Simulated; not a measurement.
# TiF2, r2SCAN0: a self-consistent calculation at fixed positions

Program: an electronic-structure code (development build), plane waves with its own PAW datasets. The system is an isolated atom, molecule or cluster in a periodic box.

## Input

Lengths are in Å, energies in eV and positions fractional. Keys for the starting density, mixing and convergence are left out.

```yaml
crystal:
  lattice:
    - [12.3106, 0.0, 0.0]
    - [0.0, 12.3106, 0.0]
    - [0.0, 0.0, 12.3106]
  atoms:
    - { symbol: Ti, position: [0.5, 0.5, 0.5] }
    - { symbol: F, position: [0.5, 0.5, 0.671073227] }
    - { symbol: F, position: [0.5, 0.5, 0.328926773] }
kpoints:
  mp_grid: { grid: [1, 1, 1], shift: [0, 0, 0] }
magnetization:
  spin_polarized: false
scf:
  occupations: { method: fermi_dirac, width: 0.036 }
hamiltonian:
  pseudopotentials: { kind: paw }
  xc: r2scan0
basis:
  ecutwfc: 500
```

## Result

- Free energy: -4119.9783 eV per cell, -1373.3261 eV per atom (its zero depends on the PAW datasets)
- Valence electrons: 26
- k-points at the start of the run: 1
- Spin: not polarised

Electrons near each atom are the smooth valence density's integral over a sphere (radii in Å: Ti 1.40, F 0.96). The spheres may overlap, only waves up to 11 Å⁻¹ are summed, and the values aren't ionic charges.

| Atom | Electrons |
|---|---|
| Ti 1 | 10.45 |
| F 2 | 6.69 |
| F 3 | 6.69 |

Long-wave Fourier components of the smooth valence density, as its integral over the cell times exp(-iG·r), in electrons:

| h k l | d, Å | Re | Im |
|---|---|---|---|
| 0 0 1 | 12.311 | -17.6 | 0.00 |
| 0 1 0 | 12.311 | -25.4 | 0.00 |
| 1 0 0 | 12.311 | -25.4 | 0.00 |
| 0 1 1 | 8.705 | 17.2 | 0.00 |
| 0 1 -1 | 8.705 | 17.2 | 0.00 |
| 1 0 1 | 8.705 | 17.2 | 0.00 |
| 1 0 -1 | 8.705 | 17.2 | 0.00 |
| 1 1 0 | 8.705 | 24.9 | 0.00 |
| 1 -1 0 | 8.705 | 24.9 | 0.00 |
| 1 1 1 | 7.107 | -16.8 | 0.00 |
| 1 1 -1 | 7.107 | -16.8 | 0.00 |
| 1 -1 1 | 7.107 | -16.8 | 0.00 |
| 1 -1 -1 | 7.107 | -16.8 | 0.00 |
| 0 0 2 | 6.155 | 2.07 | 0.00 |

This state isn't known to be the ground state.
